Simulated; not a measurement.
# Zn2Li2, PBE: a self-consistent calculation at fixed positions

Program: an electronic-structure code (development build), plane waves with its own PAW datasets. The cell is strained, with displaced atoms. It was generated, and needn't be a real material.

## Input

Lengths are in Å, energies in eV and positions fractional. Keys for the starting density, mixing and convergence are left out.

```yaml
crystal:
  lattice:
    - [-0.026263, 3.110576, 3.164871]
    - [3.145919, 0.027421, 3.111186]
    - [3.206354, 3.117326, -0.033013]
  atoms:
    - { symbol: Zn, position: [0.533528, 0.500675, 0.51836] }
    - { symbol: Zn, position: [0.76591, 0.739507, 0.732053] }
    - { symbol: Li, position: [0.090547, 0.973731, 0.954098] }
    - { symbol: Li, position: [0.28683, 0.261418, 0.16516] }
kpoints:
  mp_grid: { grid: [5, 5, 5], shift: [0.5, 0.5, 0.5] }
magnetization:
  spin_polarized: false
scf:
  occupations: { method: fermi_dirac }
  lower_state_search: "off"
hamiltonian:
  pseudopotentials: { kind: paw }
  xc: pbe
basis:
  ecutwfc: 420
```

## Result

- Free energy: -7048.0041 eV per cell, -1762.0010 eV per atom (its zero depends on the PAW datasets)
- Energy extrapolated to zero smearing: -7047.9769 eV per cell
- Valence electrons: 30
- k-points at the start of the run: 63
- Spin: not polarised

Electrons near each atom are the smooth valence density's integral over a sphere (radii in Å: Zn 1.40, Li 1.40). The spheres may overlap, only waves up to 11 Å⁻¹ are summed, and the values aren't ionic charges.

| Atom | Electrons |
|---|---|
| Zn 1 | 11.20 |
| Zn 2 | 11.19 |
| Li 3 | 2.74 |
| Li 4 | 2.78 |

Long-wave Fourier components of the smooth valence density, as its integral over the cell times exp(-iG·r), in electrons:

| h k l | d, Å | Re | Im |
|---|---|---|---|
| 0 0 1 | 3.672 | -7.25 | 9.17 |
| 1 0 0 | 3.662 | -6.92 | 8.07 |
| 1 1 1 | 3.623 | -6.47 | -4.46 |
| 0 1 0 | 3.580 | -7.95 | 7.53 |
| 0 1 1 | 3.188 | 0.08 | -2.62 |
| 1 1 0 | 3.154 | -0.27 | -1.74 |
| 1 0 1 | 3.100 | -0.44 | -3.96 |
| 1 0 -1 | 2.273 | 16.0 | -4.40 |
| 1 1 2 | 2.235 | 15.7 | -0.33 |
| 2 1 1 | 2.218 | 15.5 | -4.66 |
| 1 2 1 | 2.212 | 16.4 | -0.94 |
| 1 -1 0 | 2.211 | 16.2 | -3.82 |
| 0 1 -1 | 2.203 | 16.5 | -0.62 |
| 0 1 2 | 1.935 | -4.37 | -2.67 |

This state isn't known to be the ground state.
